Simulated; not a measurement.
# Pb2F2Cr2, PBE: a self-consistent calculation at fixed positions

Program: an electronic-structure code (development build), plane waves with its own PAW datasets. The cell is a known structure type with other elements put in, at an estimated volume. It was generated, and needn't be a real material.

## Input

Lengths are in Å, energies in eV and positions fractional. Keys for the starting density, mixing and convergence are left out.

```yaml
crystal:
  lattice:
    - [3.78154843, 0.0, 0.0]
    - [0.0, 3.78154843, 0.0]
    - [0.0, 0.0, 6.65869392]
  atoms:
    - { symbol: Pb, position: [0.0, 0.5, 0.2] }
    - { symbol: Pb, position: [0.5, 0.0, 0.8] }
    - { symbol: F, position: [0.0, 0.0, 0.0] }
    - { symbol: F, position: [0.5, 0.5, 0.0] }
    - { symbol: Cr, position: [0.0, 0.5, 0.65], spin: 3, spin_axis: [0.0, 0.0, 1.0] }
    - { symbol: Cr, position: [0.5, 0.0, 0.35], spin: -3, spin_axis: [0.0, 0.0, 1.0] }
kpoints:
  mp_grid: { grid: [5, 5, 3], shift: [0.0, 0.0, 0.5] }
magnetization:
  noncollinear: true
  spin_orbit: false
scf:
  occupations: { method: methfessel_paxton, width: 0.1466 }
hamiltonian:
  pseudopotentials: { kind: paw }
  xc: pbe
basis:
  ecutwfc: 420
```

## Result

- Free energy: -32178.4155 eV per cell, -5363.0692 eV per atom (its zero depends on the PAW datasets)
- Energy extrapolated to zero smearing: -32178.4160 eV per cell
- Valence electrons: 70
- k-points at the start of the run: 12
- Spin: spinor wavefunctions
- Total spin moment of the cell: about (0.0, 0.0, 0.0) μB

Electrons near each atom are the smooth valence density's integral over a sphere (radii in Å: Pb 1.40, F 0.96, Cr 1.40). The spheres may overlap, only waves up to 11 Å⁻¹ are summed, and the values aren't ionic charges. The spin moments are the program's own, under a smooth weight round each atom that overlaps its neighbours', so an atom can show some of a neighbour's spin and they needn't add up to the total.

| Atom | Electrons | Spin moment (x, y, z), μB |
|---|---|---|
| Pb 1 | 12.18 | 0.00, 0.00, -0.04 |
| Pb 2 | 12.18 | 0.00, 0.00, 0.04 |
| F 3 | 6.77 | 0.00, 0.00, 0.00 |
| F 4 | 6.77 | 0.00, 0.00, 0.00 |
| Cr 5 | 13.04 | 0.00, 0.00, 3.49 |
| Cr 6 | 13.04 | 0.00, 0.00, -3.49 |

Long-wave Fourier components of the smooth valence density, as its integral over the cell times exp(-iG·r), in electrons:

| h k l | d, Å | Re | Im |
|---|---|---|---|
| 0 0 1 | 6.659 | 5.61 | 0.00 |
| 0 0 2 | 3.329 | -8.29 | 0.00 |
| 0 1 1 | 3.288 | 0.00 | -0.53 |
| 0 1 -1 | 3.288 | 0.00 | 0.53 |
| 1 0 1 | 3.288 | 0.00 | 0.53 |
| 1 0 -1 | 3.288 | 0.00 | -0.53 |
| 1 1 0 | 2.674 | -20.1 | 0.00 |
| 1 -1 0 | 2.674 | -20.1 | 0.00 |
| 0 1 2 | 2.499 | 0.00 | 22.8 |
| 0 1 -2 | 2.499 | 0.00 | -22.8 |
| 1 0 2 | 2.499 | 0.00 | -22.8 |
| 1 0 -2 | 2.499 | 0.00 | 22.8 |
| 1 1 1 | 2.481 | 15.6 | 0.00 |
| 1 1 -1 | 2.481 | 15.6 | 0.00 |

This state isn't known to be the ground state.
